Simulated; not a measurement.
# CrEu2Ag, r2SCAN with spin-orbit coupling: a self-consistent calculation at fixed positions

Program: an electronic-structure code (development build), plane waves with its own PAW datasets. The cell is a known structure type with other elements put in, at an estimated volume. It was generated, and needn't be a real material.

## Input

Lengths are in Å, energies in eV and positions fractional. Keys for the starting density, mixing and convergence are left out.

```yaml
crystal:
  lattice:
    - [3.875052, 0.0, 0.0]
    - [-1.937526, 3.355899, 0.0]
    - [0.0, -2.237262, 8.009739]
  atoms:
    - { symbol: Cr, position: [0.5, 0.0, 0.5] }
    - { symbol: Eu, position: [0.1119, 0.2238, 0.3357] }
    - { symbol: Eu, position: [0.8881, 0.7762, 0.6643] }
    - { symbol: Ag, position: [0.0, 0.0, 0.0] }
kpoints:
  mp_grid: { grid: [5, 6, 3], shift: [0.5, 0.5, 0.5] }
magnetization:
  noncollinear: true
  spin_orbit: true
scf:
  occupations: { method: gaussian, width: 0.289 }
hamiltonian:
  pseudopotentials: { kind: paw_fr }
  xc: r2scan
basis:
  ecutwfc: 500
```

## Result

- Free energy: -28482.7961 eV per cell, -7120.6990 eV per atom (its zero depends on the PAW datasets)
- Energy extrapolated to zero smearing: -28482.6467 eV per cell
- Valence electrons: 67
- k-points at the start of the run: 45
- Spin: spinor wavefunctions, with every site's spin moment under 0.01 μB

Electrons near each atom are the smooth valence density's integral over a sphere (radii in Å: Cr 1.40, Eu 1.40, Ag 1.40). The spheres may overlap, only waves up to 11 Å⁻¹ are summed, and the values aren't ionic charges.

| Atom | Electrons |
|---|---|
| Cr 1 | 13.86 |
| Eu 2 | 15.06 |
| Eu 3 | 15.06 |
| Ag 4 | 18.00 |

Long-wave Fourier components of the smooth valence density, as its integral over the cell times exp(-iG·r), in electrons:

| h k l | d, Å | Re | Im |
|---|---|---|---|
| 0 0 1 | 8.010 | -11.2 | 0.00 |
| 0 0 2 | 4.005 | 15.0 | 0.00 |
| 0 1 -1 | 3.324 | 19.3 | 0.00 |
| 1 0 0 | 3.324 | 19.3 | 0.00 |
| 1 -1 0 | 3.324 | 19.3 | 0.00 |
| 0 1 0 | 3.232 | 26.5 | 0.00 |
| 1 0 -1 | 3.232 | 26.5 | 0.00 |
| 1 -1 1 | 3.232 | 26.5 | 0.00 |
| 0 1 -2 | 2.930 | 3.87 | 0.00 |
| 1 0 1 | 2.930 | 3.87 | 0.00 |
| 1 -1 -1 | 2.930 | 3.88 | 0.00 |
| 0 1 1 | 2.752 | -13.5 | 0.00 |
| 1 0 -2 | 2.752 | -13.5 | 0.00 |
| 1 -1 2 | 2.752 | -13.5 | 0.00 |

A later search on this cell and these settings reached a state 3592 meV per atom lower, so the state above isn't the ground state.
